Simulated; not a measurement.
# Zr2Pd6Si6, PBE: a self-consistent calculation at fixed positions

Program: an electronic-structure code (development build), plane waves with its own PAW datasets. The cell is strained, with displaced atoms. It was generated, and needn't be a real material.

## Input

Lengths are in Å, energies in eV and positions fractional. Keys for the starting density, mixing and convergence are left out.

```yaml
crystal:
  lattice:
    - [3.845842, 0.033819, 0.039174]
    - [1.853951, -7.940661, -0.011844]
    - [-0.072322, -0.028454, -7.250832]
  atoms:
    - { symbol: Zr, position: [0.982985, 0.95952, 0.772264] }
    - { symbol: Zr, position: [0.971157, 0.992427, 0.258832] }
    - { symbol: Pd, position: [0.139736, 0.672973, 0.440404] }
    - { symbol: Pd, position: [0.841235, 0.339847, 0.984908] }
    - { symbol: Pd, position: [0.781295, 0.347703, 0.572946] }
    - { symbol: Pd, position: [0.23203, 0.651001, 0.06187] }
    - { symbol: Pd, position: [0.674225, 0.649322, 0.777514] }
    - { symbol: Pd, position: [0.377207, 0.296742, 0.262097] }
    - { symbol: Si, position: [0.431048, 0.168945, 0.972623] }
    - { symbol: Si, position: [0.539863, 0.896312, 0.470217] }
    - { symbol: Si, position: [0.535963, 0.876691, 0.991596] }
    - { symbol: Si, position: [0.371618, 0.131782, 0.507379] }
    - { symbol: Si, position: [0.200687, 0.491896, 0.722132] }
    - { symbol: Si, position: [0.747517, 0.550613, 0.233829] }
kpoints:
  mp_grid: { grid: [5, 3, 3], shift: [0.5, 0.5, 0.0] }
magnetization:
  spin_polarized: false
scf:
  occupations: { method: fermi_dirac }
  lower_state_search: "off"
hamiltonian:
  pseudopotentials: { kind: paw }
  xc: pbe
basis:
  ecutwfc: 420
```

## Result

- Free energy: -54025.6486 eV per cell, -3858.9749 eV per atom (its zero depends on the PAW datasets)
- Energy extrapolated to zero smearing: -54025.5806 eV per cell
- Valence electrons: 156
- k-points at the start of the run: 23
- Spin: not polarised

Electrons near each atom are the smooth valence density's integral over a sphere (radii in Å: Zr 1.40, Pd 1.40, Si 1.40). The spheres may overlap, only waves up to 11 Å⁻¹ are summed, and the values aren't ionic charges.

| Atom | Electrons |
|---|---|
| Zr 1 | 10.09 |
| Zr 2 | 10.14 |
| Pd 3 | 17.42 |
| Pd 4 | 17.52 |
| Pd 5 | 17.36 |
| Pd 6 | 17.54 |
| Pd 7 | 17.64 |
| Pd 8 | 17.57 |
| Si 9 | 3.79 |
| Si 10 | 4.03 |
| Si 11 | 3.86 |
| Si 12 | 4.10 |
| Si 13 | 3.72 |
| Si 14 | 3.49 |

Long-wave Fourier components of the smooth valence density, as its integral over the cell times exp(-iG·r), in electrons:

| h k l | d, Å | Re | Im |
|---|---|---|---|
| 0 1 0 | 7.957 | -27.6 | 1.11 |
| 0 0 1 | 7.250 | 3.78 | -3.52 |
| 0 1 1 | 5.379 | -13.6 | -2.88 |
| 0 1 -1 | 5.339 | 7.81 | 4.58 |
| 0 2 0 | 3.978 | -21.3 | -0.66 |
| 1 0 0 | 3.752 | 13.0 | 4.44 |
| 1 1 0 | 3.723 | 24.4 | 3.05 |
| 0 0 2 | 3.625 | 3.97 | 1.39 |
| 0 2 1 | 3.499 | 1.81 | 5.23 |
| 0 2 -1 | 3.477 | -0.31 | -10.6 |
| 1 0 -1 | 3.362 | 29.7 | -1.66 |
| 1 1 -1 | 3.336 | -29.1 | -7.32 |
| 0 1 2 | 3.308 | -25.0 | 5.02 |
| 1 0 1 | 3.304 | -32.7 | 2.27 |

This state isn't known to be the ground state.
